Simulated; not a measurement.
# SO4Zn, r2SCAN: a self-consistent calculation at fixed positions

Program: an electronic-structure code (development build), plane waves with its own PAW datasets. The cell matches entry 1539120 of the Crystallography Open Database, at 0.973 times its volume per atom.

## Input

Lengths are in Å, energies in eV and positions fractional. Keys for the starting density, mixing and convergence are left out.

```yaml
crystal:
  lattice:
    - [0.0, 3.555508, 3.555508]
    - [3.555508, 0.0, 3.555508]
    - [3.555508, 3.555508, 0.0]
  atoms:
    - { symbol: S, position: [0.0, 0.0, 0.0] }
    - { symbol: O, position: [0.88, 0.88, 0.88] }
    - { symbol: O, position: [0.88, 0.88, 0.36] }
    - { symbol: O, position: [0.36, 0.88, 0.88] }
    - { symbol: O, position: [0.88, 0.36, 0.88] }
    - { symbol: Zn, position: [0.75, 0.75, 0.75] }
kpoints:
  mp_grid: { grid: [5, 5, 5], shift: [0.0, 0.0, 0.0] }
magnetization:
  spin_polarized: false
scf:
  occupations: { method: fermi_dirac }
  lower_state_search: "off"
hamiltonian:
  pseudopotentials: { kind: paw }
  xc: r2scan
basis:
  ecutwfc: 500
```

## Result

- Free energy: -6499.4968 eV per cell, -1083.2495 eV per atom (its zero depends on the PAW datasets)
- Energy extrapolated to zero smearing: -6499.4968 eV per cell
- Valence electrons: 42
- k-points at the start of the run: 10
- Spin: not polarised

Electrons near each atom are the smooth valence density's integral over a sphere (radii in Å: S 1.32, O 0.95, Zn 1.40). The spheres may overlap, only waves up to 11 Å⁻¹ are summed, and the values aren't ionic charges.

| Atom | Electrons |
|---|---|
| S 1 | 10.15 |
| O 2 | 6.20 |
| O 3 | 6.20 |
| O 4 | 6.20 |
| O 5 | 6.20 |
| Zn 6 | 15.72 |

Long-wave Fourier components of the smooth valence density, as the integral over the cell of the density times exp(-iG·r), in electrons:

| h k l | d, Å | Re | Im |
|---|---|---|---|
| 0 0 1 | 4.106 | 11.4 | 16.3 |
| 0 1 0 | 4.106 | 11.4 | 16.3 |
| 1 0 0 | 4.106 | 11.4 | 16.3 |
| 1 1 1 | 4.106 | 11.4 | -16.3 |
| 0 1 1 | 3.555 | -4.97 | 0.00 |
| 1 0 1 | 3.555 | -4.97 | 0.00 |
| 1 1 0 | 3.555 | -4.97 | 0.00 |
| 0 1 -1 | 2.514 | 9.10 | 0.00 |
| 1 0 -1 | 2.514 | 9.10 | 0.00 |
| 1 1 2 | 2.514 | 9.10 | 0.00 |
| 1 -1 0 | 2.514 | 9.10 | 0.00 |
| 1 2 1 | 2.514 | 9.10 | 0.00 |
| 2 1 1 | 2.514 | 9.10 | 0.00 |
| 0 1 2 | 2.144 | -3.61 | -1.92 |

This state isn't known to be the ground state.
